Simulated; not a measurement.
# Na2TeC2, r2SCAN50: a self-consistent calculation at fixed positions

Program: an electronic-structure code (development build), plane waves with its own PAW datasets. The cell is strained, with displaced atoms. It was generated, and needn't be a real material.

## Input

Lengths are in Å, energies in eV and positions fractional. Keys for the starting density, mixing and convergence are left out.

```yaml
crystal:
  lattice:
    - [-3.008266, 2.966002, 3.009826]
    - [3.003853, -2.965846, 3.005259]
    - [3.021137, 2.978717, -3.00967]
  atoms:
    - { symbol: Na, position: [0.745601, 0.240694, 0.48365] }
    - { symbol: Na, position: [0.25357, 0.756008, 0.505151] }
    - { symbol: Te, position: [0.491161, 0.494264, 0.00483] }
    - { symbol: C, position: [0.892801, 0.893682, 0.997724] }
    - { symbol: C, position: [0.113878, 0.101596, 0.998665] }
kpoints:
  mp_grid: { grid: [3, 3, 3], shift: [0, 0, 0] }
magnetization:
  spin_polarized: false
scf:
  occupations: { method: fermi_dirac, width: 0.0872 }
hamiltonian:
  pseudopotentials: { kind: paw }
  xc: r2scan50
basis:
  ecutwfc: 500
```

## Result

The hybrid ran on the mesh above. Its free energy and density were then corrected to a 4×4×4 mesh, by adding the change that an r2SCAN run showed between the two meshes.

- Free energy: -10472.3868 eV per cell, -2094.4774 eV per atom (its zero depends on the PAW datasets)
- Valence electrons: 42
- k-points at the start of the run: 14
- Spin: not polarised

Electrons near each atom are the smooth valence density's integral over a sphere (radii in Å: Na 1.40, Te 1.40, C 1.06). The spheres may overlap, only waves up to 11 Å⁻¹ are summed, and the values aren't ionic charges.

| Atom | Electrons |
|---|---|
| Na 1 | 8.15 |
| Na 2 | 8.15 |
| Te 3 | 14.11 |
| C 4 | 4.09 |
| C 5 | 4.12 |

Long-wave Fourier components of the smooth valence density, as its integral over the cell times exp(-iG·r), in electrons:

| h k l | d, Å | Re | Im |
|---|---|---|---|
| 1 0 -1 | 4.260 | -7.80 | -1.14 |
| 0 1 0 | 4.254 | -6.33 | -0.33 |
| 0 0 1 | 4.241 | 3.39 | -0.81 |
| 1 0 0 | 4.228 | -7.54 | -0.74 |
| 0 1 -1 | 4.228 | -6.70 | -0.77 |
| 1 -1 0 | 4.223 | 3.31 | 0.12 |
| 1 -1 -1 | 3.013 | 27.1 | -0.34 |
| 1 1 -1 | 3.007 | -2.54 | 1.45 |
| 1 -1 1 | 2.972 | 26.9 | 0.15 |
| 1 0 -2 | 2.458 | -3.46 | -1.08 |
| 0 1 1 | 2.456 | -6.18 | -0.04 |
| 1 1 -2 | 2.454 | 20.7 | 0.45 |
| 1 1 0 | 2.452 | 20.7 | 0.85 |
| 2 -1 -1 | 2.451 | -4.11 | -0.99 |

This state isn't known to be the ground state.
